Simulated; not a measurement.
# Pb9, PBE: a self-consistent calculation at fixed positions

Program: an electronic-structure code (development build), plane waves with its own PAW datasets. The cell is a slab in vacuum. It was generated, and needn't be a real material.

## Input

Lengths are in Å, energies in eV and positions fractional. Keys for the starting density, mixing and convergence are left out.

```yaml
crystal:
  lattice:
    - [3.633037, 0.0, 0.0]
    - [1.863449, -3.138552, 0.0]
    - [0.0, 0.0, 34.226017]
  atoms:
    - { symbol: Pb, position: [0.119085, 0.189836, 0.031927] }
    - { symbol: Pb, position: [0.414041, 0.699739, 0.120543] }
    - { symbol: Pb, position: [0.88905, 0.761077, 0.227654] }
    - { symbol: Pb, position: [0.121008, 0.051986, 0.301674] }
    - { symbol: Pb, position: [0.562265, 0.488773, 0.372139] }
    - { symbol: Pb, position: [0.872343, 0.797153, 0.479679] }
    - { symbol: Pb, position: [0.198164, 0.175559, 0.534277] }
    - { symbol: Pb, position: [0.523228, 0.633271, 0.622702] }
    - { symbol: Pb, position: [0.825302, 0.810942, 0.728373] }
kpoints:
  mp_grid: { grid: [6, 6, 1], shift: [0.0, 0.5, 0.0] }
magnetization:
  spin_polarized: false
scf:
  occupations: { method: fermi_dirac }
  lower_state_search: "off"
hamiltonian:
  pseudopotentials: { kind: paw }
  xc: pbe
basis:
  ecutwfc: 420
```

## Result

- Free energy: -107154.8237 eV per cell, -11906.0915 eV per atom (its zero depends on the PAW datasets)
- Energy extrapolated to zero smearing: -107154.7304 eV per cell
- Valence electrons: 126
- k-points at the start of the run: 18
- Spin: not polarised

Electrons near each atom are the smooth valence density's integral over a sphere (radii in Å: Pb 1.40). The spheres may overlap, only waves up to 11 Å⁻¹ are summed, and the values aren't ionic charges.

| Atom | Electrons |
|---|---|
| Pb 1 | 11.89 |
| Pb 2 | 11.88 |
| Pb 3 | 11.95 |
| Pb 4 | 12.06 |
| Pb 5 | 11.97 |
| Pb 6 | 12.17 |
| Pb 7 | 12.19 |
| Pb 8 | 11.88 |
| Pb 9 | 11.86 |

Long-wave Fourier components of the smooth valence density, as its integral over the cell times exp(-iG·r), in electrons:

| h k l | d, Å | Re | Im |
|---|---|---|---|
| 0 0 1 | 34.226 | -27.7 | -24.6 |
| 0 0 2 | 17.113 | 1.72 | -20.4 |
| 0 0 3 | 11.409 | 9.12 | -6.33 |
| 0 0 4 | 8.556 | 15.3 | -14.6 |
| 0 0 5 | 6.845 | -13.7 | 2.66 |
| 0 0 6 | 5.704 | 2.56 | -8.70 |
| 0 0 7 | 4.889 | -6.88 | -8.24 |
| 0 0 8 | 4.278 | 33.1 | 6.11 |
| 0 0 9 | 3.803 | -9.20 | -5.93 |
| 0 0 10 | 3.423 | 1.46 | -32.3 |
| 1 1 0 | 3.165 | -0.54 | -14.9 |
| 1 1 1 | 3.151 | -4.95 | -14.0 |
| 1 1 -1 | 3.151 | 7.59 | 6.95 |
| 0 1 0 | 3.139 | 4.12 | 18.3 |

This state isn't known to be the ground state.
